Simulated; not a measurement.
# B2O6Er2Na2, PBEsol: a self-consistent calculation at fixed positions

Program: an electronic-structure code (development build), plane waves with its own PAW datasets. The cell is a slab in vacuum. It was generated, and needn't be a real material.

## Input

Lengths are in Å, energies in eV and positions fractional. Keys for the starting density, mixing and convergence are left out.

```yaml
crystal:
  lattice:
    - [5.375299, 0.0, 0.0]
    - [0.806959, -5.94436, 0.0]
    - [0.0, 0.0, 21.0535307]
  atoms:
    - { symbol: B, position: [0.869682, 0.758963, 0.40373276] }
    - { symbol: B, position: [0.360553, 0.267689, 0.47762005] }
    - { symbol: O, position: [0.162259, 0.741553, 0.59626724] }
    - { symbol: O, position: [0.55847, 0.351867, 0.50587582] }
    - { symbol: Er, position: [0.362194, 0.784974, 0.47755432] }
    - { symbol: Er, position: [0.864201, 0.245747, 0.40437434] }
    - { symbol: O, position: [0.846098, 0.813607, 0.46667356] }
    - { symbol: O, position: [0.145432, 0.246211, 0.5113289] }
    - { symbol: O, position: [0.3777, 0.218899, 0.41616183] }
    - { symbol: O, position: [0.554669, 0.850802, 0.59284124] }
    - { symbol: Na, position: [0.861969, 0.047765, 0.55197117] }
    - { symbol: Na, position: [0.853148, 0.542428, 0.55209291] }
kpoints:
  mp_grid: { grid: [4, 3, 1], shift: [0.5, 0.5, 0.0] }
magnetization:
  spin_polarized: false
scf:
  occupations: { method: fermi_dirac }
  lower_state_search: "off"
hamiltonian:
  pseudopotentials: { kind: paw }
  xc: pbesol
efield:
  axis: 3
  dipole_correction: true
basis:
  ecutwfc: 420
```

## Result

- Free energy: -30566.9806 eV per cell, -2547.2484 eV per atom (its zero depends on the PAW datasets)
- Energy extrapolated to zero smearing: -30566.3322 eV per cell
- Valence electrons: 104
- k-points at the start of the run: 6
- Spin: not polarised

Electrons near each atom are the smooth valence density's integral over a sphere (radii in Å: B 1.15, O 0.95, Er 1.40, Na 1.40). The spheres may overlap, only waves up to 11 Å⁻¹ are summed, and the values aren't ionic charges.

| Atom | Electrons |
|---|---|
| B 1 | 3.28 |
| B 2 | 5.66 |
| O 3 | 5.25 |
| O 4 | 5.79 |
| Er 5 | 19.82 |
| Er 6 | 19.86 |
| O 7 | 5.75 |
| O 8 | 5.79 |
| O 9 | 5.82 |
| O 10 | 5.26 |
| Na 11 | 8.45 |
| Na 12 | 8.40 |

Long-wave Fourier components of the smooth valence density, as its integral over the cell times exp(-iG·r), in electrons:

| h k l | d, Å | Re | Im |
|---|---|---|---|
| 0 0 1 | 21.053 | -94.5 | -8.44 |
| 0 0 2 | 10.527 | 69.4 | 13.4 |
| 0 0 3 | 7.018 | -37.8 | -13.3 |
| 0 1 0 | 5.944 | 7.60 | -0.93 |
| 0 1 1 | 5.721 | -20.5 | -0.98 |
| 0 1 -1 | 5.721 | 7.15 | -0.22 |
| 1 0 0 | 5.326 | 5.07 | 7.34 |
| 0 0 4 | 5.263 | 9.80 | 8.69 |
| 0 1 2 | 5.176 | 25.7 | 5.59 |
| 0 1 -2 | 5.176 | -17.1 | 3.62 |
| 1 0 1 | 5.164 | 0.50 | -7.71 |
| 1 0 -1 | 5.164 | -6.74 | -2.53 |
| 1 0 2 | 4.753 | -6.21 | 2.12 |
| 1 0 -2 | 4.753 | 2.37 | -3.51 |

This state isn't known to be the ground state.
